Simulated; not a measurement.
# MoLuBa2O6, PBE: a self-consistent calculation at fixed positions

Program: an electronic-structure code (development build), plane waves with its own PAW datasets. The cell is a known structure type with other elements put in, at an estimated volume. It was generated, and needn't be a real material.

## Input

Lengths are in Å, energies in eV and positions fractional. Keys for the starting density, mixing and convergence are left out.

```yaml
crystal:
  lattice:
    - [0.0, 4.21165275, 4.21165275]
    - [4.21165275, 0.0, 4.21165275]
    - [4.21165275, 4.21165275, 0.0]
  atoms:
    - { symbol: Mo, position: [0.0, 0.0, 0.0], spin: 1.0 }
    - { symbol: Lu, position: [0.5, 0.5, 0.5] }
    - { symbol: Ba, position: [0.25, 0.25, 0.25] }
    - { symbol: Ba, position: [0.75, 0.75, 0.75] }
    - { symbol: O, position: [0.761180127, 0.238819873, 0.238819873] }
    - { symbol: O, position: [0.238819873, 0.761180127, 0.761180127] }
    - { symbol: O, position: [0.238819873, 0.761180127, 0.238819873] }
    - { symbol: O, position: [0.761180127, 0.238819873, 0.761180127] }
    - { symbol: O, position: [0.238819873, 0.238819873, 0.761180127] }
    - { symbol: O, position: [0.761180127, 0.761180127, 0.238819873] }
kpoints:
  mp_grid: { grid: [4, 4, 4], shift: [0.0, 0.0, 0.0] }
magnetization:
  spin_polarized: true
scf:
  occupations: { method: fermi_dirac }
hamiltonian:
  pseudopotentials: { kind: paw }
  xc: pbe
basis:
  ecutwfc: 420
```

## Result

- Free energy: -35005.3563 eV per cell, -3500.5356 eV per atom (its zero depends on the PAW datasets)
- Energy extrapolated to zero smearing: -35005.2985 eV per cell
- Valence electrons: 95
- k-points at the start of the run: 8
- Spin: collinear
- Total spin moment of the cell: about 0.7 μB

Electrons near each atom are the smooth valence density's integral over a sphere (radii in Å: Mo 1.40, Lu 1.40, Ba 1.40, O 0.95). The spheres may overlap, only waves up to 11 Å⁻¹ are summed, and the values aren't ionic charges. The spin moments are the program's own, from other spheres that don't overlap.

| Atom | Electrons | Spin moment, μB |
|---|---|---|
| Mo 1 | 13.10 | 0.40 |
| Lu 2 | 23.24 | 0.01 |
| Ba 3 | 7.37 | 0.01 |
| Ba 4 | 7.37 | 0.01 |
| O 5 | 5.69 | 0.00 |
| O 6 | 5.69 | 0.00 |
| O 7 | 5.69 | 0.00 |
| O 8 | 5.69 | 0.00 |
| O 9 | 5.69 | 0.00 |
| O 10 | 5.69 | 0.00 |

Long-wave Fourier components of the smooth valence density, as its integral over the cell times exp(-iG·r), in electrons:

| h k l | d, Å | Re | Im |
|---|---|---|---|
| 0 0 1 | 4.863 | -8.15 | 0.00 |
| 0 1 0 | 4.863 | -8.15 | 0.00 |
| 1 0 0 | 4.863 | -8.15 | 0.00 |
| 1 1 1 | 4.863 | -8.15 | 0.00 |
| 0 1 1 | 4.212 | 29.6 | 0.00 |
| 1 0 1 | 4.212 | 29.6 | 0.00 |
| 1 1 0 | 4.212 | 29.6 | 0.00 |
| 0 1 -1 | 2.978 | 22.5 | 0.00 |
| 1 0 -1 | 2.978 | 22.5 | 0.00 |
| 1 1 2 | 2.978 | 22.5 | 0.00 |
| 1 2 1 | 2.978 | 22.5 | 0.00 |
| 1 -1 0 | 2.978 | 22.5 | 0.00 |
| 2 1 1 | 2.978 | 22.5 | 0.00 |
| 0 1 2 | 2.540 | -9.82 | 0.00 |

This state isn't known to be the ground state.
